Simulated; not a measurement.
# Fe4As4S4, PBE: a self-consistent calculation at fixed positions

Program: an electronic-structure code (development build), plane waves with its own PAW datasets. The cell matches entry 1010913 of the Crystallography Open Database, at 1.027 times its volume per atom.

## Input

Lengths are in Å, energies in eV and positions fractional. Keys for the starting density, mixing and convergence are left out.

```yaml
crystal:
  lattice:
    - [-4.797923, 0.0, 3.238977]
    - [0.0, -5.701002, 0.0]
    - [4.797923, 0.0, 3.238977]
  atoms:
    - { symbol: Fe, position: [0.275, 0.0, 0.275] }
    - { symbol: Fe, position: [0.725, 0.0, 0.725] }
    - { symbol: Fe, position: [0.725, 0.5, 0.225] }
    - { symbol: Fe, position: [0.275, 0.5, 0.775] }
    - { symbol: As, position: [0.853, 0.872, 0.147] }
    - { symbol: As, position: [0.147, 0.128, 0.853] }
    - { symbol: As, position: [0.147, 0.372, 0.353] }
    - { symbol: As, position: [0.853, 0.628, 0.647] }
    - { symbol: S, position: [0.333, 0.868, 0.667] }
    - { symbol: S, position: [0.667, 0.132, 0.333] }
    - { symbol: S, position: [0.667, 0.368, 0.833] }
    - { symbol: S, position: [0.333, 0.632, 0.167] }
kpoints:
  mp_grid: { grid: [4, 3, 4], shift: [0.0, 0.5, 0.0] }
magnetization:
  spin_polarized: false
scf:
  occupations: { method: fermi_dirac }
  lower_state_search: "off"
hamiltonian:
  pseudopotentials: { kind: paw }
  xc: pbe
basis:
  ecutwfc: 420
```

## Result

- Free energy: -40959.5334 eV per cell, -3413.2944 eV per atom (its zero depends on the PAW datasets)
- Energy extrapolated to zero smearing: -40959.4829 eV per cell
- Valence electrons: 148
- k-points at the start of the run: 20
- Spin: not polarised

Electrons near each atom are the smooth valence density's integral over a sphere (radii in Å: Fe 1.40, As 1.40, S 1.32). The spheres may overlap, only waves up to 11 Å⁻¹ are summed, and the values aren't ionic charges.

| Atom | Electrons |
|---|---|
| Fe 1 | 16.31 |
| Fe 2 | 16.31 |
| Fe 3 | 16.31 |
| Fe 4 | 16.31 |
| As 5 | 14.27 |
| As 6 | 14.27 |
| As 7 | 14.27 |
| As 8 | 14.27 |
| S 9 | 5.53 |
| S 10 | 5.53 |
| S 11 | 5.53 |
| S 12 | 5.53 |

Long-wave Fourier components of the smooth valence density, as its integral over the cell times exp(-iG·r), in electrons:

| h k l | d, Å | Re | Im |
|---|---|---|---|
| 1 0 0 | 5.369 | 13.2 | 0.00 |
| 1 1 0 | 3.909 | -17.4 | 0.00 |
| 1 -1 0 | 3.909 | 17.4 | 0.00 |
| 0 1 1 | 3.909 | 6.45 | 0.00 |
| 0 1 -1 | 3.909 | 6.45 | 0.00 |
| 1 1 -1 | 3.671 | 37.7 | 0.00 |
| 1 -1 -1 | 3.671 | 37.7 | 0.00 |
| 1 0 -2 | 2.868 | -33.7 | 0.00 |
| 0 2 0 | 2.850 | 42.1 | 0.00 |
| 1 1 1 | 2.816 | -9.34 | 0.00 |
| 1 -1 1 | 2.816 | -9.34 | 0.00 |
| 0 0 2 | 2.684 | -55.1 | 0.00 |
| 2 0 0 | 2.684 | -55.1 | 0.00 |
| 2 1 -1 | 2.562 | -24.3 | 0.00 |

This state isn't known to be the ground state.
